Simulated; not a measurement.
# O8Zn2Eu4Si2, r2SCAN: a self-consistent calculation at fixed positions

Program: an electronic-structure code (development build), plane waves with its own PAW datasets. The cell is a known structure type with other elements put in, at an estimated volume. It was generated, and needn't be a real material.

## Input

Lengths are in Å, energies in eV and positions fractional. Keys for the starting density, mixing and convergence are left out.

```yaml
crystal:
  lattice:
    - [7.453761, 0.0, 0.0]
    - [0.0, 5.827003, 0.0]
    - [0.002922, 0.0, 5.588992]
  atoms:
    - { symbol: O, position: [0.71678, 0.60026, 0.43548] }
    - { symbol: O, position: [0.21678, 0.39974, 0.93548] }
    - { symbol: O, position: [0.27791, 0.71452, 0.31204] }
    - { symbol: O, position: [0.77791, 0.28548, 0.81204] }
    - { symbol: Zn, position: [0.0, 0.18612, 0.0] }
    - { symbol: Zn, position: [0.5, 0.81388, 0.5] }
    - { symbol: O, position: [0.93827, 0.21182, 0.36245] }
    - { symbol: O, position: [0.43827, 0.78818, 0.86245] }
    - { symbol: O, position: [0.55832, 0.15553, 0.42645] }
    - { symbol: O, position: [0.05832, 0.84447, 0.92645] }
    - { symbol: Eu, position: [0.49469, 0.18565, 0.98922] }
    - { symbol: Eu, position: [0.99469, 0.81435, 0.48922] }
    - { symbol: Eu, position: [0.7499, 0.6718, 0.98468] }
    - { symbol: Eu, position: [0.2499, 0.3282, 0.48468] }
    - { symbol: Si, position: [0.24768, 0.68748, 0.00561] }
    - { symbol: Si, position: [0.74768, 0.31252, 0.50561] }
kpoints:
  mp_grid: { grid: [3, 3, 3], shift: [0.5, 0.0, 0.0] }
magnetization:
  spin_polarized: false
scf:
  occupations: { method: fermi_dirac }
  lower_state_search: standard
hamiltonian:
  pseudopotentials: { kind: paw }
  xc: r2scan
basis:
  ecutwfc: 500
```

## Result

- Free energy: -47581.3133 eV per cell, -2973.8321 eV per atom (its zero depends on the PAW datasets)
- Energy extrapolated to zero smearing: -47580.9456 eV per cell
- Valence electrons: 148
- k-points at the start of the run: 10
- Spin: not polarised

Electrons near each atom are the smooth valence density's integral over a sphere (radii in Å: O 0.95, Zn 1.40, Eu 1.40, Si 1.40). The spheres may overlap, only waves up to 11 Å⁻¹ are summed, and the values aren't ionic charges.

| Atom | Electrons |
|---|---|
| O 1 | 5.78 |
| O 2 | 5.78 |
| O 3 | 5.80 |
| O 4 | 5.80 |
| Zn 5 | 11.43 |
| Zn 6 | 11.43 |
| O 7 | 5.78 |
| O 8 | 5.78 |
| O 9 | 5.77 |
| O 10 | 5.77 |
| Eu 11 | 14.91 |
| Eu 12 | 14.91 |
| Eu 13 | 14.87 |
| Eu 14 | 14.87 |
| Si 15 | 5.61 |
| Si 16 | 5.61 |

Long-wave Fourier components of the smooth valence density, as its integral over the cell times exp(-iG·r), in electrons:

| h k l | d, Å | Re | Im |
|---|---|---|---|
| 0 1 0 | 5.827 | 1.50 | 0.00 |
| 1 1 0 | 4.591 | -8.43 | 0.81 |
| 1 -1 0 | 4.591 | 8.43 | -0.81 |
| 1 0 1 | 4.473 | -3.61 | 6.63 |
| 1 0 -1 | 4.471 | 3.13 | 11.0 |
| 0 1 1 | 4.034 | -0.18 | -10.7 |
| 0 1 -1 | 4.034 | 0.18 | -10.7 |
| 2 0 0 | 3.727 | 11.5 | 1.02 |
| 1 1 1 | 3.548 | 1.47 | -6.59 |
| 1 -1 1 | 3.548 | 1.47 | -6.59 |
| 1 1 -1 | 3.547 | -1.55 | -4.74 |
| 1 -1 -1 | 3.547 | -1.55 | -4.74 |
| 2 1 0 | 3.140 | 39.1 | 0.96 |
| 2 -1 0 | 3.140 | 39.1 | 0.96 |

This state isn't known to be the ground state.
